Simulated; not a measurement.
# NdB6, PBE +U: a self-consistent calculation at fixed positions

Program: an electronic-structure code (development build), plane waves with its own PAW datasets. The cell is strained, with displaced atoms. It was generated, and needn't be a real material.

## Input

Lengths are in Å, energies in eV and positions fractional. Keys for the starting density, mixing and convergence are left out.

```yaml
crystal:
  lattice:
    - [4.074333, 0.002395, 0.001755]
    - [0.002395, 4.098174, 0.029121]
    - [0.001755, 0.029121, 4.099312]
  atoms:
    - { symbol: Nd, position: [0.018378, 0.998674, 0.990547], spin: 3.0 }
    - { symbol: B, position: [0.201846, 0.486323, 0.505653] }
    - { symbol: B, position: [0.551351, 0.199325, 0.510644] }
    - { symbol: B, position: [0.766271, 0.492602, 0.470525] }
    - { symbol: B, position: [0.513069, 0.780791, 0.46781] }
    - { symbol: B, position: [0.535415, 0.461775, 0.262389] }
    - { symbol: B, position: [0.466037, 0.524688, 0.753591] }
kpoints:
  mp_grid: { grid: [5, 5, 5], shift: [0.0, 0.5, 0.5] }
magnetization:
  spin_polarized: true
scf:
  occupations: { method: gaussian, width: 0.0258 }
hamiltonian:
  pseudopotentials: { kind: paw }
  xc: pbe
  hubbard:
    projectors: all-electron-ortho-atomic
    sites: [{ species: Nd, l: f, u: 7.61, j: 0.59 }]
basis:
  ecutwfc: 420
```

## Result

- Free energy: -8263.4928 eV per cell, -1180.4990 eV per atom (its zero depends on the PAW datasets)
- Energy extrapolated to zero smearing: -8263.4927 eV per cell
- Valence electrons: 32
- k-points at the start of the run: 63
- Spin: collinear
- Total spin moment of the cell: about 3.1 μB

Electrons near each atom are the smooth valence density's integral over a sphere (radii in Å: Nd 1.40, B 1.15). The spheres may overlap, only waves up to 11 Å⁻¹ are summed, and the values aren't ionic charges. The spin moments are the program's own, from other spheres that don't overlap.

| Atom | Electrons | Spin moment, μB |
|---|---|---|
| Nd 1 | 11.40 | 3.01 |
| B 2 | 3.75 | 0.00 |
| B 3 | 4.05 | 0.00 |
| B 4 | 4.59 | 0.00 |
| B 5 | 4.03 | 0.00 |
| B 6 | 4.49 | 0.00 |
| B 7 | 3.89 | 0.00 |

Eigenvalues of the Hubbard occupation matrices (spin up; spin down):

- Nd 1 4f: 0.01 0.01 0.01 0.02 1.00 1.00 1.00; 0.00 0.00 0.00 0.01 0.01 0.01 0.01

Long-wave Fourier components of the smooth valence density, as the integral over the cell of the density times exp(-iG·r), in electrons:

| h k l | d, Å | Re | Im |
|---|---|---|---|
| 0 0 1 | 4.099 | 0.67 | -0.07 |
| 0 1 0 | 4.098 | 1.76 | -0.32 |
| 1 0 0 | 4.074 | 1.62 | -0.07 |
| 0 1 1 | 2.919 | 8.22 | 0.82 |
| 1 1 0 | 2.891 | 7.98 | -0.66 |
| 1 0 1 | 2.891 | 9.27 | -0.83 |
| 1 0 -1 | 2.888 | 7.34 | -2.00 |
| 1 -1 0 | 2.888 | 7.16 | -0.70 |
| 0 1 -1 | 2.878 | 8.45 | -0.33 |
| 1 1 1 | 2.374 | 4.48 | -0.15 |
| 1 -1 -1 | 2.371 | 6.20 | -0.86 |
| 1 1 -1 | 2.351 | 5.38 | -0.65 |
| 1 -1 1 | 2.350 | 4.46 | -0.34 |
| 0 0 2 | 2.050 | 4.44 | 0.95 |

This state isn't known to be the ground state. An open f shell has many self-consistent states, and a run often ends in a higher one.
